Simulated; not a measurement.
# Sr2Cu2O4, PBEsol: a self-consistent calculation at fixed positions

Program: an electronic-structure code (development build), plane waves with its own PAW datasets. The cell is strained, with displaced atoms. It was generated, and needn't be a real material.

## Input

Lengths are in Å, energies in eV and positions fractional. Keys for the starting density, mixing and convergence are left out.

```yaml
crystal:
  lattice:
    - [3.608847, 0.029879, 0.056537]
    - [1.736007, -8.387042, 0.056447]
    - [-0.062183, 0.013535, -4.059881]
  atoms:
    - { symbol: Sr, position: [0.327621, 0.358362, 0.719508] }
    - { symbol: Sr, position: [0.686142, 0.717721, 0.293323] }
    - { symbol: Cu, position: [0.023002, 0.892883, 0.830243] }
    - { symbol: Cu, position: [0.001915, 0.109312, 0.258209] }
    - { symbol: O, position: [0.05607, 0.072798, 0.828475] }
    - { symbol: O, position: [0.089992, 0.919497, 0.347101] }
    - { symbol: O, position: [0.106285, 0.666942, 0.736667] }
    - { symbol: O, position: [0.802181, 0.379823, 0.232287] }
kpoints:
  mp_grid: { grid: [5, 2, 5], shift: [0.0, 0.0, 0.0] }
magnetization:
  spin_polarized: false
scf:
  occupations: { method: fermi_dirac }
  lower_state_search: "off"
hamiltonian:
  pseudopotentials: { kind: paw }
  xc: pbesol
basis:
  ecutwfc: 420
```

## Result

- Free energy: -22405.7242 eV per cell, -2800.7155 eV per atom (its zero depends on the PAW datasets)
- Energy extrapolated to zero smearing: -22405.6807 eV per cell
- Valence electrons: 82
- k-points at the start of the run: 26
- Spin: not polarised

Electrons near each atom are the smooth valence density's integral over a sphere (radii in Å: Sr 1.40, Cu 1.40, O 0.95). The spheres may overlap, only waves up to 11 Å⁻¹ are summed, and the values aren't ionic charges.

| Atom | Electrons |
|---|---|
| Sr 1 | 8.00 |
| Sr 2 | 8.15 |
| Cu 3 | 20.16 |
| Cu 4 | 19.81 |
| O 5 | 5.86 |
| O 6 | 5.79 |
| O 7 | 5.60 |
| O 8 | 5.49 |

Long-wave Fourier components of the smooth valence density, as its integral over the cell times exp(-iG·r), in electrons:

| h k l | d, Å | Re | Im |
|---|---|---|---|
| 0 1 0 | 8.401 | 24.1 | 2.91 |
| 0 2 0 | 4.200 | 3.18 | 4.65 |
| 0 0 1 | 4.058 | 3.74 | -1.60 |
| 0 1 -1 | 3.664 | 18.2 | 3.63 |
| 0 1 1 | 3.644 | -6.91 | -0.88 |
| 1 0 0 | 3.539 | 40.1 | -4.83 |
| 1 1 0 | 3.515 | 29.3 | -3.63 |
| 1 -1 0 | 3.056 | 28.9 | -7.01 |
| 1 2 0 | 3.010 | 12.7 | -7.53 |
| 0 2 -1 | 2.929 | 20.6 | 3.06 |
| 0 2 1 | 2.908 | -14.9 | 5.14 |
| 0 3 0 | 2.800 | 1.77 | -8.52 |
| 1 0 -1 | 2.706 | -8.33 | -0.36 |
| 1 1 -1 | 2.700 | 31.8 | 2.14 |

This state isn't known to be the ground state.
